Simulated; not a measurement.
# Al2W2Fe8, PBE: a self-consistent calculation at fixed positions

Program: an electronic-structure code (development build), plane waves with its own PAW datasets. The cell is disordered. It was generated, and needn't be a real material.

## Input

Lengths are in Å, energies in eV and positions fractional. Keys for the starting density, mixing and convergence are left out.

```yaml
crystal:
  lattice:
    - [5.035443, 0.440804, -0.30092]
    - [-0.651054, 6.652159, -0.194477]
    - [-1.618681, -1.180175, 4.779893]
  atoms:
    - { symbol: Al, position: [0.733252, 0.199871, 0.494149] }
    - { symbol: Al, position: [0.937428, 0.672254, 0.753187] }
    - { symbol: W, position: [0.55151, 0.49334, 0.30444] }
    - { symbol: W, position: [0.474192, 0.663352, 0.805053] }
    - { symbol: Fe, position: [0.122328, 0.357304, 0.487645] }
    - { symbol: Fe, position: [0.522648, 0.943511, 0.582719] }
    - { symbol: Fe, position: [0.154071, 0.086867, 0.738427] }
    - { symbol: Fe, position: [0.03078, 0.540468, 0.136672] }
    - { symbol: Fe, position: [0.860064, 0.811575, 0.37551] }
    - { symbol: Fe, position: [0.558265, 0.301504, 0.83595] }
    - { symbol: Fe, position: [0.274422, 0.914836, 0.100804] }
    - { symbol: Fe, position: [0.820304, 0.023623, 0.068169] }
kpoints:
  mp_grid: { grid: [4, 3, 4], shift: [0.0, 0.0, 0.0] }
magnetization:
  spin_polarized: false
scf:
  occupations: { method: fermi_dirac }
  lower_state_search: "off"
hamiltonian:
  pseudopotentials: { kind: paw }
  xc: pbe
basis:
  ecutwfc: 420
```

## Result

- Free energy: -57679.5574 eV per cell, -4806.6298 eV per atom (its zero depends on the PAW datasets)
- Energy extrapolated to zero smearing: -57679.1778 eV per cell
- Valence electrons: 162
- k-points at the start of the run: 26
- Spin: not polarised

Electrons near each atom are the smooth valence density's integral over a sphere (radii in Å: Al 1.40, W 1.40, Fe 1.40). The spheres may overlap, only waves up to 11 Å⁻¹ are summed, and the values aren't ionic charges.

| Atom | Electrons |
|---|---|
| Al 1 | 3.13 |
| Al 2 | 3.17 |
| W 3 | 12.64 |
| W 4 | 12.67 |
| Fe 5 | 16.08 |
| Fe 6 | 16.26 |
| Fe 7 | 16.02 |
| Fe 8 | 15.96 |
| Fe 9 | 16.23 |
| Fe 10 | 16.26 |
| Fe 11 | 16.03 |
| Fe 12 | 15.90 |

Long-wave Fourier components of the smooth valence density, as its integral over the cell times exp(-iG·r), in electrons:

| h k l | d, Å | Re | Im |
|---|---|---|---|
| 0 1 0 | 6.482 | 12.5 | 4.30 |
| 1 0 0 | 4.647 | -1.71 | -3.35 |
| 0 0 1 | 4.637 | 1.68 | -1.11 |
| 0 1 -1 | 4.303 | -14.7 | -10.6 |
| 1 0 -1 | 4.227 | -10.7 | 25.9 |
| 1 -1 0 | 3.980 | 7.13 | 2.95 |
| 1 1 -1 | 3.769 | 14.4 | -2.33 |
| 1 1 0 | 3.602 | -7.38 | 0.08 |
| 0 1 1 | 3.398 | 23.3 | 12.4 |
| 1 -1 -1 | 3.350 | -13.4 | -19.4 |
| 0 2 0 | 3.241 | 24.7 | 18.1 |
| 0 2 -1 | 3.028 | -1.05 | -1.54 |
| 1 -2 0 | 2.800 | 4.86 | 3.39 |
| 1 0 1 | 2.777 | 9.94 | -22.2 |

This state isn't known to be the ground state.
